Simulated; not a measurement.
# LaSe, r2SCAN with spin-orbit coupling: a self-consistent calculation at fixed positions

Program: an electronic-structure code (development build), plane waves with its own PAW datasets. The cell is a known structure type with other elements put in, at an estimated volume. It was generated, and needn't be a real material.

## Input

Lengths are in Å, energies in eV and positions fractional. Keys for the starting density, mixing and convergence are left out.

```yaml
crystal:
  lattice:
    - [0.0, 2.992381, 2.992381]
    - [2.992381, 0.0, 2.992381]
    - [2.992381, 2.992381, 0.0]
  atoms:
    - { symbol: La, position: [0.0, 0.0, 0.0] }
    - { symbol: Se, position: [0.5, 0.5, 0.5] }
kpoints:
  mp_grid: { grid: [5, 5, 5], shift: [0.0, 0.0, 0.0] }
magnetization:
  noncollinear: true
  spin_orbit: true
scf:
  occupations: { method: fermi_dirac }
hamiltonian:
  pseudopotentials: { kind: paw_fr }
  xc: r2scan
basis:
  ecutwfc: 500
```

## Result

- Free energy: -11730.0053 eV per cell, -5865.0027 eV per atom (its zero depends on the PAW datasets)
- Energy extrapolated to zero smearing: -11729.9865 eV per cell
- Valence electrons: 27
- k-points at the start of the run: 10
- Spin: spinor wavefunctions, with every site's spin moment under 0.01 μB

Electrons near each atom are the smooth valence density's integral over a sphere (radii in Å: La 1.40, Se 1.40). The spheres may overlap, only waves up to 11 Å⁻¹ are summed, and the values aren't ionic charges.

| Atom | Electrons |
|---|---|
| La 1 | 8.24 |
| Se 2 | 15.31 |

Long-wave Fourier components of the smooth valence density, as its integral over the cell times exp(-iG·r), in electrons:

| h k l | d, Å | Re | Im |
|---|---|---|---|
| 0 0 1 | 3.455 | -6.96 | 0.00 |
| 0 1 0 | 3.455 | -6.96 | 0.00 |
| 1 0 0 | 3.455 | -6.96 | 0.00 |
| 1 1 1 | 3.455 | -6.96 | 0.00 |
| 0 1 1 | 2.992 | 14.9 | 0.00 |
| 1 0 1 | 2.992 | 14.9 | 0.00 |
| 1 1 0 | 2.992 | 14.9 | 0.00 |
| 0 1 -1 | 2.116 | 9.94 | 0.00 |
| 1 0 -1 | 2.116 | 9.94 | 0.00 |
| 1 1 2 | 2.116 | 9.94 | 0.00 |
| 1 2 1 | 2.116 | 9.94 | 0.00 |
| 1 -1 0 | 2.116 | 9.94 | 0.00 |
| 2 1 1 | 2.116 | 9.94 | 0.00 |
| 0 1 2 | 1.804 | -6.04 | 0.00 |

This state isn't known to be the ground state.
